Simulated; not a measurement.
# Sn4Ga2Nb10, a composed functional: a self-consistent calculation at fixed positions

Program: an electronic-structure code (development build), plane waves with its own PAW datasets. The cell is strained, with displaced atoms. It was generated, and needn't be a real material.

## Input

Lengths are in Å, energies in eV and positions fractional. Keys for the starting density, mixing and convergence are left out.

```yaml
crystal:
  lattice:
    - [-0.014553, -0.077409, 5.036515]
    - [5.203077, -5.366509, 2.582522]
    - [5.140893, 5.289772, -2.612281]
  atoms:
    - { symbol: Sn, position: [0.668234, 0.497364, 0.831895] }
    - { symbol: Sn, position: [0.201117, 0.154567, 0.500932] }
    - { symbol: Sn, position: [0.324395, 0.50282, 0.16173] }
    - { symbol: Sn, position: [0.83253, 0.827871, 0.488764] }
    - { symbol: Ga, position: [0.255889, 0.997743, 0.990705] }
    - { symbol: Ga, position: [0.764647, 0.983196, 0.00476] }
    - { symbol: Nb, position: [0.752648, 0.48691, 0.503703] }
    - { symbol: Nb, position: [0.242284, 0.511425, 0.511941] }
    - { symbol: Nb, position: [0.207666, 0.844608, 0.280745] }
    - { symbol: Nb, position: [0.070402, 0.7161, 0.852874] }
    - { symbol: Nb, position: [0.763601, 0.156356, 0.698783] }
    - { symbol: Nb, position: [0.916257, 0.303177, 0.153133] }
    - { symbol: Nb, position: [0.272895, 0.292513, 0.850905] }
    - { symbol: Nb, position: [0.448947, 0.834313, 0.710089] }
    - { symbol: Nb, position: [0.729665, 0.719907, 0.138216] }
    - { symbol: Nb, position: [0.578248, 0.126395, 0.281397] }
kpoints:
  mp_grid: { grid: [4, 3, 3], shift: [0.0, 0.0, 0.0] }
magnetization:
  spin_polarized: false
scf:
  occupations: { method: fermi_dirac, width: 0.039 }
  lower_state_search: "off"
hamiltonian:
  pseudopotentials: { kind: paw }
  xc:
    exchange: { pbe: { weight: 1.0, kappa: 0.569, mu: 0.1968 } }
    correlation: pbe
basis:
  ecutwfc: 420
```

## Result

- Free energy: -76869.7512 eV per cell, -4804.3594 eV per atom (its zero depends on the PAW datasets)
- Energy extrapolated to zero smearing: -76869.7288 eV per cell
- Valence electrons: 212
- k-points at the start of the run: 19
- Spin: not polarised

Electrons near each atom are the smooth valence density's integral over a sphere (radii in Å: Sn 1.40, Ga 1.40, Nb 1.40). The spheres may overlap, only waves up to 11 Å⁻¹ are summed, and the values aren't ionic charges.

| Atom | Electrons |
|---|---|
| Sn 1 | 12.85 |
| Sn 2 | 12.73 |
| Sn 3 | 12.76 |
| Sn 4 | 12.79 |
| Ga 5 | 12.70 |
| Ga 6 | 12.81 |
| Nb 7 | 11.66 |
| Nb 8 | 11.73 |
| Nb 9 | 11.53 |
| Nb 10 | 11.50 |
| Nb 11 | 11.41 |
| Nb 12 | 11.33 |
| Nb 13 | 11.41 |
| Nb 14 | 11.47 |
| Nb 15 | 11.57 |
| Nb 16 | 11.44 |

Long-wave Fourier components of the smooth valence density, as its integral over the cell times exp(-iG·r), in electrons:

| h k l | d, Å | Re | Im |
|---|---|---|---|
| 0 1 0 | 7.449 | 4.31 | 4.35 |
| 0 0 1 | 7.340 | 5.67 | 0.64 |
| 0 1 -1 | 5.287 | 6.54 | 5.60 |
| 0 1 1 | 5.171 | 9.53 | -0.91 |
| 1 1 -1 | 4.600 | -3.22 | -0.66 |
| 1 0 -1 | 4.538 | 0.56 | 3.02 |
| 1 1 0 | 4.516 | -2.56 | 3.04 |
| 1 0 0 | 4.493 | -0.17 | 1.37 |
| 0 2 0 | 3.725 | 7.02 | 3.47 |
| 0 0 2 | 3.670 | 8.03 | -2.96 |
| 1 2 -1 | 3.493 | 6.68 | -3.95 |
| 1 1 -2 | 3.480 | -13.1 | 1.20 |
| 1 2 0 | 3.439 | -14.7 | 2.78 |
| 1 0 -2 | 3.436 | 6.62 | -3.12 |

This state isn't known to be the ground state.
